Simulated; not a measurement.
# F3Hg6, r2SCAN: a self-consistent calculation at fixed positions

Program: an electronic-structure code (development build), plane waves with its own PAW datasets. The cell is a known structure type with other elements put in, at an estimated volume. It was generated, and needn't be a real material.

## Input

Lengths are in Å, energies in eV and positions fractional. Keys for the starting density, mixing and convergence are left out.

```yaml
crystal:
  lattice:
    - [6.047477, 0.0, 0.0]
    - [-3.023739, 5.237273, 0.0]
    - [0.0, 0.0, 6.688603]
  atoms:
    - { symbol: F, position: [0.47, 0.0, 0.3333] }
    - { symbol: F, position: [0.0, 0.47, 0.66663] }
    - { symbol: F, position: [0.53, 0.53, 0.99997] }
    - { symbol: Hg, position: [0.419, 0.269, 0.213] }
    - { symbol: Hg, position: [0.731, 0.15, 0.54633] }
    - { symbol: Hg, position: [0.85, 0.581, 0.87967] }
    - { symbol: Hg, position: [0.269, 0.419, 0.787] }
    - { symbol: Hg, position: [0.15, 0.731, 0.45367] }
    - { symbol: Hg, position: [0.581, 0.85, 0.12033] }
kpoints:
  mp_grid: { grid: [4, 4, 3], shift: [0.0, 0.0, 0.0] }
magnetization:
  spin_polarized: false
scf:
  occupations: { method: cold, width: 0.0274 }
  lower_state_search: "off"
hamiltonian:
  pseudopotentials: { kind: paw }
  xc: r2scan
basis:
  ecutwfc: 500
```

## Result

- Free energy: -85376.9728 eV per cell, -9486.3303 eV per atom (its zero depends on the PAW datasets)
- Energy extrapolated to zero smearing: -85376.9722 eV per cell
- Valence electrons: 141
- k-points at the start of the run: 10
- Spin: not polarised

Electrons near each atom are the smooth valence density's integral over a sphere (radii in Å: F 0.96, Hg 1.40). The spheres may overlap, only waves up to 11 Å⁻¹ are summed, and the values aren't ionic charges.

| Atom | Electrons |
|---|---|
| F 1 | 7.02 |
| F 2 | 7.02 |
| F 3 | 7.03 |
| Hg 4 | 18.85 |
| Hg 5 | 18.86 |
| Hg 6 | 18.85 |
| Hg 7 | 18.85 |
| Hg 8 | 18.86 |
| Hg 9 | 18.85 |

Long-wave Fourier components of the smooth valence density, as its integral over the cell times exp(-iG·r), in electrons:

| h k l | d, Å | Re | Im |
|---|---|---|---|
| 0 1 0 | 5.237 | -19.7 | 0.00 |
| 1 0 0 | 5.237 | -19.7 | 0.00 |
| 1 -1 0 | 5.237 | -19.7 | 0.00 |
| 0 1 1 | 4.124 | -14.7 | -25.5 |
| 0 1 -1 | 4.124 | -24.3 | 42.0 |
| 1 0 1 | 4.124 | -24.3 | 42.0 |
| 1 0 -1 | 4.124 | -14.7 | -25.5 |
| 1 -1 1 | 4.124 | 29.4 | 0.00 |
| 1 -1 -1 | 4.124 | 48.5 | 0.00 |
| 2 -1 0 | 3.024 | -19.6 | -26.0 |
| 1 1 0 | 3.024 | -19.6 | 26.0 |
| 1 -2 0 | 3.024 | -19.6 | 26.0 |
| 0 1 2 | 2.819 | -1.71 | 2.95 |
| 0 1 -2 | 2.819 | 21.3 | 37.0 |

This state isn't known to be the ground state.
